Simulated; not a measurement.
# Mg2F6Cu2, LDA +U: a self-consistent calculation at fixed positions

Program: an electronic-structure code (development build), plane waves with its own PAW datasets. The cell is a known structure type with other elements put in, at an estimated volume. It was generated, and needn't be a real material.

## Input

Lengths are in Å, energies in eV and positions fractional. Keys for the starting density, mixing and convergence are left out.

```yaml
crystal:
  lattice:
    - [-2.63052939, 2.63052939, 3.52050237]
    - [2.63052939, -2.63052939, 3.52050237]
    - [2.63052939, 2.63052939, -3.52050237]
  atoms:
    - { symbol: Mg, position: [0.0, 0.0, 0.0] }
    - { symbol: Mg, position: [0.5, 0.5, 0.0] }
    - { symbol: F, position: [0.72768, 0.22768, 0.95536] }
    - { symbol: F, position: [0.22768, 0.27232, 0.5] }
    - { symbol: F, position: [0.27232, 0.77232, 0.04464] }
    - { symbol: F, position: [0.77232, 0.72768, 0.5] }
    - { symbol: Cu, position: [0.5, 0.0, 0.5], spin: 1.0 }
    - { symbol: Cu, position: [0.0, 0.5, 0.5], spin: -1.0 }
    - { symbol: F, position: [0.75, 0.25, 0.5] }
    - { symbol: F, position: [0.25, 0.75, 0.5] }
kpoints:
  mp_grid: { grid: [4, 4, 5], shift: [0.0, 0.0, 0.5] }
magnetization:
  spin_polarized: true
scf:
  occupations: { method: fermi_dirac, width: 0.0442 }
hamiltonian:
  pseudopotentials: { kind: paw }
  xc: lda
  hubbard:
    projectors: all-electron-ortho-atomic
    sites: [{ species: Cu, l: d, u_eff: 1.37 }]
basis:
  ecutwfc: 420
```

## Result

- Free energy: -21672.8370 eV per cell, -2167.2837 eV per atom (its zero depends on the PAW datasets)
- Energy extrapolated to zero smearing: -21672.8274 eV per cell
- Valence electrons: 100
- k-points at the start of the run: 27
- Spin: collinear
- Total spin moment of the cell: about -0.7 μB

Electrons near each atom are the smooth valence density's integral over a sphere (radii in Å: Mg 1.40, F 0.96, Cu 1.40). The spheres may overlap, only waves up to 11 Å⁻¹ are summed, and the values aren't ionic charges. The spin moments are the program's own, from other spheres that don't overlap.

| Atom | Electrons | Spin moment, μB |
|---|---|---|
| Mg 1 | 10.40 | 0.00 |
| Mg 2 | 10.40 | 0.00 |
| F 3 | 6.94 | -0.02 |
| F 4 | 6.94 | -0.02 |
| F 5 | 6.94 | -0.02 |
| F 6 | 6.94 | -0.02 |
| Cu 7 | 21.69 | -0.25 |
| Cu 8 | 21.69 | -0.24 |
| F 9 | 6.85 | -0.04 |
| F 10 | 6.85 | -0.04 |

Long-wave Fourier components of the smooth valence density, as its integral over the cell times exp(-iG·r), in electrons:

| h k l | d, Å | Re | Im |
|---|---|---|---|
| 0 0 1 | 3.720 | -28.8 | 0.00 |
| 1 -1 0 | 3.720 | -28.8 | 0.00 |
| 1 1 -1 | 3.521 | 57.7 | 0.00 |
| 1 -1 1 | 2.631 | 31.3 | 0.00 |
| 1 -1 -1 | 2.631 | 31.3 | 0.00 |
| 0 2 -1 | 2.557 | -4.20 | 0.00 |
| 1 1 0 | 2.557 | -4.19 | 0.00 |
| 1 1 -2 | 2.557 | -4.19 | 0.00 |
| 2 0 -1 | 2.557 | -4.20 | 0.00 |
| 0 1 1 | 2.232 | 4.78 | 0.00 |
| 0 1 -2 | 2.232 | -4.78 | 0.00 |
| 1 0 1 | 2.232 | -4.78 | 0.00 |
| 1 0 -2 | 2.232 | 4.78 | 0.00 |
| 1 -2 0 | 2.232 | -4.78 | 0.00 |

This state isn't known to be the ground state.
